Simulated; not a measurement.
# Re2S, a composed functional: a self-consistent calculation at fixed positions

Program: an electronic-structure code (development build), plane waves with its own PAW datasets. The cell is a known structure type with other elements put in, at an estimated volume. It was generated, and needn't be a real material.

## Input

Lengths are in Å, energies in eV and positions fractional. Keys for the starting density, mixing and convergence are left out.

```yaml
crystal:
  lattice:
    - [0.0, 3.219551, 3.219551]
    - [3.219551, 0.0, 3.219551]
    - [3.219551, 3.219551, 0.0]
  atoms:
    - { symbol: Re, position: [0.25, 0.25, 0.25] }
    - { symbol: Re, position: [0.75, 0.75, 0.75] }
    - { symbol: S, position: [0.0, 0.0, 0.0] }
kpoints:
  mp_grid: { grid: [5, 5, 5], shift: [0.0, 0.0, 0.0] }
magnetization:
  spin_polarized: false
scf:
  occupations: { method: fermi_dirac }
  lower_state_search: "off"
hamiltonian:
  pseudopotentials: { kind: paw }
  xc: { exchange: rpw86, correlation: lda }
basis:
  ecutwfc: 420
```

## Result

- Free energy: -22987.7161 eV per cell, -7662.5720 eV per atom (its zero depends on the PAW datasets)
- Energy extrapolated to zero smearing: -22987.6146 eV per cell
- Valence electrons: 36
- k-points at the start of the run: 10
- Spin: not polarised

Electrons near each atom are the smooth valence density's integral over a sphere (radii in Å: Re 1.40, S 1.32). The spheres may overlap, only waves up to 11 Å⁻¹ are summed, and the values aren't ionic charges.

| Atom | Electrons |
|---|---|
| Re 1 | 13.16 |
| Re 2 | 13.16 |
| S 3 | 5.28 |

Long-wave Fourier components of the smooth valence density, as its integral over the cell times exp(-iG·r), in electrons:

| h k l | d, Å | Re | Im |
|---|---|---|---|
| 0 0 1 | 3.718 | 3.42 | 0.00 |
| 0 1 0 | 3.718 | 3.42 | 0.00 |
| 1 0 0 | 3.718 | 3.42 | 0.00 |
| 1 1 1 | 3.718 | 3.42 | 0.00 |
| 0 1 1 | 3.220 | -14.7 | 0.00 |
| 1 0 1 | 3.220 | -14.7 | 0.00 |
| 1 1 0 | 3.220 | -14.7 | 0.00 |
| 1 1 2 | 2.277 | 12.8 | 0.00 |
| 1 -1 0 | 2.277 | 12.8 | 0.00 |
| 0 1 -1 | 2.277 | 12.8 | 0.00 |
| 1 0 -1 | 2.277 | 12.8 | 0.00 |
| 1 2 1 | 2.277 | 12.8 | 0.00 |
| 2 1 1 | 2.277 | 12.8 | 0.00 |
| 1 -1 1 | 1.942 | 0.64 | 0.00 |

This state isn't known to be the ground state.
